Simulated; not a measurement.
# YHg, a composed functional: a self-consistent calculation at fixed positions

Program: an electronic-structure code (development build), plane waves with its own PAW datasets. The cell is a known structure type with other elements put in, at an estimated volume. It was generated, and needn't be a real material.

## Input

Lengths are in Å, energies in eV and positions fractional. Keys for the starting density, mixing and convergence are left out.

```yaml
crystal:
  lattice:
    - [3.730921, 0.0, 0.0]
    - [0.0, 3.730921, 0.0]
    - [0.0, 0.0, 3.730921]
  atoms:
    - { symbol: "Y", position: [0.0, 0.0, 0.0] }
    - { symbol: Hg, position: [0.5, 0.5, 0.5] }
kpoints:
  mp_grid: { grid: [5, 5, 5], shift: [0.5, 0.5, 0.5] }
magnetization:
  spin_polarized: false
scf:
  occupations: { method: fermi_dirac }
  lower_state_search: "off"
hamiltonian:
  pseudopotentials: { kind: paw }
  xc: { exchange: r2scan, correlation: pbe }
basis:
  ecutwfc: 500
```

## Result

- Free energy: -17686.3615 eV per cell, -8843.1808 eV per atom (its zero depends on the PAW datasets)
- Energy extrapolated to zero smearing: -17686.3408 eV per cell
- Valence electrons: 31
- k-points at the start of the run: 10
- Spin: not polarised

Electrons near each atom are the smooth valence density's integral over a sphere (radii in Å: Y 1.40, Hg 1.40). The spheres may overlap, only waves up to 11 Å⁻¹ are summed, and the values aren't ionic charges.

| Atom | Electrons |
|---|---|
| Y 1 | 8.73 |
| Hg 2 | 18.69 |

Long-wave Fourier components of the smooth valence density, as its integral over the cell times exp(-iG·r), in electrons:

| h k l | d, Å | Re | Im |
|---|---|---|---|
| 0 0 1 | 3.731 | -8.22 | 0.00 |
| 0 1 0 | 3.731 | -8.22 | 0.00 |
| 1 0 0 | 3.731 | -8.22 | 0.00 |
| 0 1 1 | 2.638 | 15.5 | 0.00 |
| 0 1 -1 | 2.638 | 15.5 | 0.00 |
| 1 0 1 | 2.638 | 15.5 | 0.00 |
| 1 0 -1 | 2.638 | 15.5 | 0.00 |
| 1 1 0 | 2.638 | 15.5 | 0.00 |
| 1 -1 0 | 2.638 | 15.5 | 0.00 |
| 1 1 1 | 2.154 | -5.21 | 0.00 |
| 1 1 -1 | 2.154 | -5.21 | 0.00 |
| 1 -1 1 | 2.154 | -5.21 | 0.00 |
| 1 -1 -1 | 2.154 | -5.21 | 0.00 |
| 0 0 2 | 1.865 | 9.31 | 0.00 |

This state isn't known to be the ground state.
